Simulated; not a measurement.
# O6W2, r2SCAN with spin-orbit coupling: a self-consistent calculation at fixed positions

Program: an electronic-structure code (development build), plane waves with its own PAW datasets. The cell is strained, with displaced atoms. It was generated, and needn't be a real material.

## Input

Lengths are in Å, energies in eV and positions fractional. Keys for the starting density, mixing and convergence are left out.

```yaml
crystal:
  lattice:
    - [5.72806221, -0.03346296, 0.00602305]
    - [-0.03346296, 5.70591754, -0.02309918]
    - [0.00405835, -0.01556431, 3.85151313]
  atoms:
    - { symbol: O, position: [0.24139914, 0.24806208, 0.46993888] }
    - { symbol: O, position: [0.7487575, 0.74213174, 0.53480935] }
    - { symbol: W, position: [0.25706018, 0.26211582, 0.93029204], spin: 1, spin_axis: [0.00105, -0.00404, 0.99999] }
    - { symbol: W, position: [0.75145427, 0.75530507, 0.071914], spin: 1, spin_axis: [0.00105, -0.00404, 0.99999] }
    - { symbol: O, position: [0.00748046, 0.01767471, 0.98798045] }
    - { symbol: O, position: [0.50529939, 0.99280389, 0.99017117] }
    - { symbol: O, position: [0.51026055, 0.51873503, 0.0054733] }
    - { symbol: O, position: [0.0177228, 0.50699572, 0.96744856] }
kpoints:
  mp_grid: { grid: [3, 3, 5], shift: [0.5, 0.5, 0.0] }
magnetization:
  noncollinear: true
  spin_orbit: true
scf:
  occupations: { method: fermi_dirac }
hamiltonian:
  pseudopotentials: { kind: paw_fr }
  xc: r2scan
basis:
  ecutwfc: 500
```

## Result

- Free energy: -24157.7900 eV per cell, -3019.7237 eV per atom (its zero depends on the PAW datasets)
- Energy extrapolated to zero smearing: -24157.7893 eV per cell
- Valence electrons: 64
- k-points at the start of the run: 45
- Spin: spinor wavefunctions, with every site's spin moment under 0.01 μB

Electrons near each atom are the smooth valence density's integral over a sphere (radii in Å: O 0.95, W 1.40). The spheres may overlap, only waves up to 11 Å⁻¹ are summed, and the values aren't ionic charges.

| Atom | Electrons |
|---|---|
| O 1 | 5.81 |
| O 2 | 5.81 |
| W 3 | 12.80 |
| W 4 | 12.81 |
| O 5 | 5.65 |
| O 6 | 5.64 |
| O 7 | 5.70 |
| O 8 | 5.65 |

Long-wave Fourier components of the smooth valence density, as the integral over the cell of the density times exp(-iG·r), in electrons:

| h k l | d, Å | Re | Im |
|---|---|---|---|
| 1 0 0 | 5.728 | -0.13 | -0.33 |
| 0 1 0 | 5.705 | -0.65 | 0.56 |
| 1 -1 0 | 4.066 | 28.4 | 1.94 |
| 1 1 0 | 4.019 | -28.2 | -0.24 |
| 0 0 1 | 3.851 | 26.0 | 1.60 |
| 0 1 -1 | 3.204 | -4.69 | 1.00 |
| 1 0 1 | 3.199 | 4.20 | 0.69 |
| 1 0 -1 | 3.193 | -5.33 | -1.25 |
| 0 1 1 | 3.180 | 4.57 | -0.12 |
| 2 0 0 | 2.864 | -4.79 | -2.14 |
| 0 2 0 | 2.853 | -4.76 | -1.02 |
| 1 -1 1 | 2.806 | 3.39 | 0.58 |
| 1 1 -1 | 2.787 | -2.92 | 1.54 |
| 1 -1 -1 | 2.786 | 3.44 | 2.39 |

This state isn't known to be the ground state.
